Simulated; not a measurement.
# VRh2SnH, HSE06: a self-consistent calculation at fixed positions

Program: an electronic-structure code (development build), plane waves with its own PAW datasets. The cell is a crystal's, with a point defect. It was generated, and needn't be a real material.

## Input

Lengths are in Å, energies in eV and positions fractional. Keys for the starting density, mixing and convergence are left out.

```yaml
crystal:
  lattice:
    - [0.003732, 3.28708, 3.279461]
    - [3.289021, 0.003498, 3.279696]
    - [3.292999, 3.291292, -0.00048]
  atoms:
    - { symbol: V, position: [0.462708, 0.550849, 0.508819] }
    - { symbol: Rh, position: [0.262649, 0.289624, 0.218235] }
    - { symbol: Rh, position: [0.791933, 0.739237, 0.74007] }
    - { symbol: Sn, position: [0.031531, 0.065755, 0.935939] }
    - { symbol: H, position: [0.667196, 0.848063, 0.371365] }
kpoints:
  mp_grid: { grid: [3, 3, 3], shift: [0, 0, 0] }
magnetization:
  spin_polarized: false
scf:
  occupations: { method: gaussian, width: 0.0317 }
hamiltonian:
  pseudopotentials: { kind: paw }
  xc: hse06
basis:
  ecutwfc: 420
```

## Result

The hybrid ran on the mesh above. Its free energy and density were then corrected to a 5×5×5 mesh, by adding the change that a PBE run showed between the two meshes.

- Free energy: -21764.6333 eV per cell, -4352.9267 eV per atom (its zero depends on the PAW datasets)
- Valence electrons: 62
- k-points at the start of the run: 14
- Spin: not polarised

Electrons near each atom are the smooth valence density's integral over a sphere (radii in Å: V 1.40, Rh 1.40, Sn 1.40, H 0.66). The spheres may overlap, only waves up to 11 Å⁻¹ are summed, and the values aren't ionic charges.

| Atom | Electrons |
|---|---|
| V 1 | 11.99 |
| Rh 2 | 16.27 |
| Rh 3 | 16.37 |
| Sn 4 | 12.34 |
| H 5 | 0.70 |

Long-wave Fourier components of the smooth valence density, as the integral over the cell of the density times exp(-iG·r), in electrons:

| h k l | d, Å | Re | Im |
|---|---|---|---|
| 0 0 1 | 3.797 | 0.56 | 4.02 |
| 1 1 1 | 3.796 | 0.49 | -0.15 |
| 0 1 0 | 3.791 | -3.82 | 0.09 |
| 1 0 0 | 3.791 | 2.12 | -3.91 |
| 0 1 1 | 3.289 | -5.98 | -5.01 |
| 1 0 1 | 3.287 | -4.96 | 4.14 |
| 1 1 0 | 3.280 | -7.07 | 0.22 |
| 1 1 2 | 2.328 | 29.1 | -0.59 |
| 1 0 -1 | 2.323 | 27.0 | -7.09 |
| 1 -1 0 | 2.322 | 27.9 | 4.02 |
| 1 2 1 | 2.322 | 26.7 | -9.61 |
| 0 1 -1 | 2.322 | 25.8 | -9.92 |
| 2 1 1 | 2.322 | 27.5 | -6.61 |
| 0 1 2 | 1.984 | -0.34 | 4.66 |

This state isn't known to be the ground state.
